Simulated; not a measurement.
# Ru6W2, a composed functional: a self-consistent calculation at fixed positions

Program: an electronic-structure code (development build), plane waves with its own PAW datasets. The cell is a known structure type with other elements put in, then strained and with its atoms displaced. It was generated, and needn't be a real material.

## Input

Lengths are in Å, energies in eV and positions fractional. Keys for the starting density, mixing and convergence are left out.

```yaml
crystal:
  lattice:
    - [2.738534, 4.701957, 0.029884]
    - [-2.769258, 4.719696, 0.114491]
    - [-0.068082, 0.067075, 4.375462]
  atoms:
    - { symbol: Ru, position: [0.864581, 0.886664, 0.2692] }
    - { symbol: Ru, position: [0.104401, 0.671684, 0.772637] }
    - { symbol: Ru, position: [0.404511, 0.820209, 0.324986] }
    - { symbol: Ru, position: [0.123175, 0.139253, 0.778629] }
    - { symbol: Ru, position: [0.820324, 0.333341, 0.293034] }
    - { symbol: Ru, position: [0.706333, 0.11946, 0.781655] }
    - { symbol: W, position: [0.328041, 0.320096, 0.285771] }
    - { symbol: W, position: [0.657034, 0.630567, 0.820878] }
kpoints:
  mp_grid: { grid: [4, 4, 4], shift: [0.0, 0.5, 0.0] }
magnetization:
  spin_polarized: false
scf:
  occupations: { method: methfessel_paxton, width: 0.0882 }
  lower_state_search: "off"
hamiltonian:
  pseudopotentials: { kind: paw }
  xc: { exchange: { b88: 0.74, rpbe: 0.26 }, correlation: lda }
basis:
  ecutwfc: 420
```

## Result

- Free energy: -56648.3986 eV per cell, -7081.0498 eV per atom (its zero depends on the PAW datasets)
- Energy extrapolated to zero smearing: -56648.3992 eV per cell
- Valence electrons: 124
- k-points at the start of the run: 32
- Spin: not polarised

Electrons near each atom are the smooth valence density's integral over a sphere (radii in Å: Ru 1.40, W 1.40). The spheres may overlap, only waves up to 11 Å⁻¹ are summed, and the values aren't ionic charges.

| Atom | Electrons |
|---|---|
| Ru 1 | 15.76 |
| Ru 2 | 15.65 |
| Ru 3 | 15.60 |
| Ru 4 | 15.61 |
| Ru 5 | 15.81 |
| Ru 6 | 15.90 |
| W 7 | 12.53 |
| W 8 | 12.81 |

Long-wave Fourier components of the smooth valence density, as its integral over the cell times exp(-iG·r), in electrons:

| h k l | d, Å | Re | Im |
|---|---|---|---|
| 0 1 0 | 4.765 | 8.71 | -0.26 |
| 1 0 0 | 4.741 | 8.51 | 9.11 |
| 1 1 0 | 4.709 | 7.66 | -0.94 |
| 0 0 1 | 4.372 | -1.93 | 0.62 |
| 0 1 1 | 3.291 | -1.43 | 0.70 |
| 1 1 1 | 3.254 | -3.82 | 3.61 |
| 1 0 -1 | 3.232 | 0.51 | -5.54 |
| 1 0 1 | 3.196 | 5.02 | 12.3 |
| 1 1 -1 | 3.156 | 1.77 | 1.05 |
| 0 1 -1 | 3.156 | -1.05 | -0.83 |
| 1 -1 0 | 2.753 | -1.53 | 5.47 |
| 1 2 0 | 2.734 | -1.17 | 3.14 |
| 2 1 0 | 2.720 | -0.19 | 19.0 |
| 0 2 0 | 2.383 | -16.2 | -2.64 |

This state isn't known to be the ground state.
